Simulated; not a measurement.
# Ag2F8Au2, r2SCAN: a self-consistent calculation at fixed positions

Program: an electronic-structure code (development build), plane waves with its own PAW datasets. The cell is disordered. It was generated, and needn't be a real material.

## Input

Lengths are in Å, energies in eV and positions fractional. Keys for the starting density, mixing and convergence are left out.

```yaml
crystal:
  lattice:
    - [6.677092, -1.455821, -0.322271]
    - [-1.085209, 5.782755, -0.343833]
    - [0.01778, -1.683938, 5.138296]
  atoms:
    - { symbol: Ag, position: [0.252929, 0.240367, 0.300687] }
    - { symbol: Ag, position: [0.460791, 0.710428, 0.050357] }
    - { symbol: F, position: [0.586202, 0.760432, 0.55736] }
    - { symbol: F, position: [0.181227, 0.234991, 0.776687] }
    - { symbol: F, position: [0.882378, 0.985722, 0.718886] }
    - { symbol: F, position: [0.013019, 0.694259, 0.962076] }
    - { symbol: F, position: [0.73405, 0.340772, 0.837389] }
    - { symbol: F, position: [0.00656, 0.379846, 0.016858] }
    - { symbol: F, position: [0.01136, 0.384967, 0.656214] }
    - { symbol: F, position: [0.869108, 0.938928, 0.05996] }
    - { symbol: Au, position: [0.234509, 0.810876, 0.581992] }
    - { symbol: Au, position: [0.755464, 0.428665, 0.362963] }
kpoints:
  mp_grid: { grid: [3, 4, 4], shift: [0.0, 0.0, 0.0] }
magnetization:
  spin_polarized: false
scf:
  occupations: { method: fermi_dirac, width: 0.0533 }
  lower_state_search: "off"
hamiltonian:
  pseudopotentials: { kind: paw }
  xc: r2scan
basis:
  ecutwfc: 500
```

## Result

- Free energy: -47986.2297 eV per cell, -3998.8525 eV per atom (its zero depends on the PAW datasets)
- Energy extrapolated to zero smearing: -47986.1444 eV per cell
- Valence electrons: 132
- k-points at the start of the run: 26
- Spin: not polarised

Electrons near each atom are the smooth valence density's integral over a sphere (radii in Å: Ag 1.40, F 0.96, Au 1.40). The spheres may overlap, only waves up to 11 Å⁻¹ are summed, and the values aren't ionic charges.

| Atom | Electrons |
|---|---|
| Ag 1 | 17.66 |
| Ag 2 | 17.64 |
| F 3 | 6.53 |
| F 4 | 6.56 |
| F 5 | 6.44 |
| F 6 | 6.47 |
| F 7 | 6.52 |
| F 8 | 6.51 |
| F 9 | 6.54 |
| F 10 | 6.50 |
| Au 11 | 17.44 |
| Au 12 | 17.36 |

Long-wave Fourier components of the smooth valence density, as the integral over the cell of the density times exp(-iG·r), in electrons:

| h k l | d, Å | Re | Im |
|---|---|---|---|
| 1 0 0 | 6.256 | 11.1 | -8.92 |
| 1 -1 0 | 5.036 | -1.93 | 7.46 |
| 0 1 0 | 5.026 | -13.0 | 2.24 |
| 0 0 1 | 4.996 | -1.48 | -0.26 |
| 0 1 -1 | 4.506 | 9.52 | -3.81 |
| 1 0 -1 | 4.186 | 1.48 | -7.37 |
| 1 -1 1 | 4.166 | -1.39 | 6.30 |
| 1 0 1 | 3.672 | 1.05 | 19.5 |
| 2 -1 0 | 3.326 | 1.68 | -18.7 |
| 1 1 0 | 3.317 | 2.80 | -29.7 |
| 1 1 -1 | 3.297 | 4.79 | -0.87 |
| 1 -1 -1 | 3.141 | 12.1 | 28.8 |
| 2 0 0 | 3.128 | -15.6 | 3.75 |
| 0 1 1 | 3.014 | -10.2 | 14.8 |

This state isn't known to be the ground state.
